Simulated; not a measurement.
# S8Tb4K2Cu2, PBE: a self-consistent calculation at fixed positions

Program: an electronic-structure code (development build), plane waves with its own PAW datasets. The cell matches entry 1533262 of the Crystallography Open Database, at 0.992 times its volume per atom.

## Input

Lengths are in Å, energies in eV and positions fractional. Keys for the starting density, mixing and convergence are left out.

```yaml
crystal:
  lattice:
    - [3.957367, 0.0, 0.0]
    - [1.978683, -6.694332, 0.0]
    - [0.0, 0.0, -13.673804]
  atoms:
    - { symbol: S, position: [0.43253, 0.13494, 0.75] }
    - { symbol: S, position: [0.56747, 0.86506, 0.25] }
    - { symbol: Tb, position: [0.36587, 0.26826, 0.93709] }
    - { symbol: Tb, position: [0.63413, 0.73174, 0.43709] }
    - { symbol: Tb, position: [0.63413, 0.73174, 0.06291] }
    - { symbol: Tb, position: [0.36587, 0.26826, 0.56291] }
    - { symbol: K, position: [0.1095, 0.781, 0.75] }
    - { symbol: K, position: [0.8905, 0.219, 0.25] }
    - { symbol: Cu, position: [0.83765, 0.3247, 0.75] }
    - { symbol: Cu, position: [0.16235, 0.6753, 0.25] }
    - { symbol: S, position: [0.26412, 0.47176, 0.38886] }
    - { symbol: S, position: [0.73588, 0.52824, 0.88886] }
    - { symbol: S, position: [0.73588, 0.52824, 0.61114] }
    - { symbol: S, position: [0.26412, 0.47176, 0.11114] }
    - { symbol: S, position: [0.0, 0.0, 0.0] }
    - { symbol: S, position: [0.0, 0.0, 0.5] }
kpoints:
  mp_grid: { grid: [5, 3, 2], shift: [0.5, 0.0, 0.5] }
magnetization:
  spin_polarized: false
scf:
  occupations: { method: fermi_dirac }
  lower_state_search: "off"
hamiltonian:
  pseudopotentials: { kind: paw }
  xc: pbe
basis:
  ecutwfc: 420
```

## Result

- Free energy: -63322.4583 eV per cell, -3957.6536 eV per atom (its zero depends on the PAW datasets)
- Energy extrapolated to zero smearing: -63320.8568 eV per cell
- Valence electrons: 180
- k-points at the start of the run: 8
- Spin: not polarised

Electrons near each atom are the smooth valence density's integral over a sphere (radii in Å: S 1.32, Tb 1.40, K 1.40, Cu 1.40). The spheres may overlap, only waves up to 11 Å⁻¹ are summed, and the values aren't ionic charges.

| Atom | Electrons |
|---|---|
| S 1 | 5.44 |
| S 2 | 5.44 |
| Tb 3 | 16.88 |
| Tb 4 | 16.88 |
| Tb 5 | 16.88 |
| Tb 6 | 16.88 |
| K 7 | 7.86 |
| K 8 | 7.86 |
| Cu 9 | 18.70 |
| Cu 10 | 18.70 |
| S 11 | 5.43 |
| S 12 | 5.43 |
| S 13 | 5.43 |
| S 14 | 5.43 |
| S 15 | 5.34 |
| S 16 | 5.34 |

Long-wave Fourier components of the smooth valence density, as its integral over the cell times exp(-iG·r), in electrons:

| h k l | d, Å | Re | Im |
|---|---|---|---|
| 0 0 2 | 6.837 | -0.29 | 0.00 |
| 0 1 0 | 6.694 | -24.0 | 0.00 |
| 0 1 1 | 6.013 | 46.8 | 0.00 |
| 0 1 -1 | 6.013 | -46.8 | 0.00 |
| 0 1 2 | 4.783 | 7.70 | 0.00 |
| 0 1 -2 | 4.783 | 7.70 | 0.00 |
| 1 0 0 | 3.795 | -10.6 | 0.00 |
| 1 1 0 | 3.795 | -10.6 | 0.00 |
| 0 1 3 | 3.768 | 25.5 | 0.00 |
| 0 1 -3 | 3.768 | -25.5 | 0.00 |
| 1 0 1 | 3.657 | -10.1 | 0.00 |
| 1 0 -1 | 3.657 | 10.1 | 0.00 |
| 1 1 1 | 3.657 | 10.1 | 0.00 |
| 1 1 -1 | 3.657 | -10.1 | 0.00 |

This state isn't known to be the ground state.
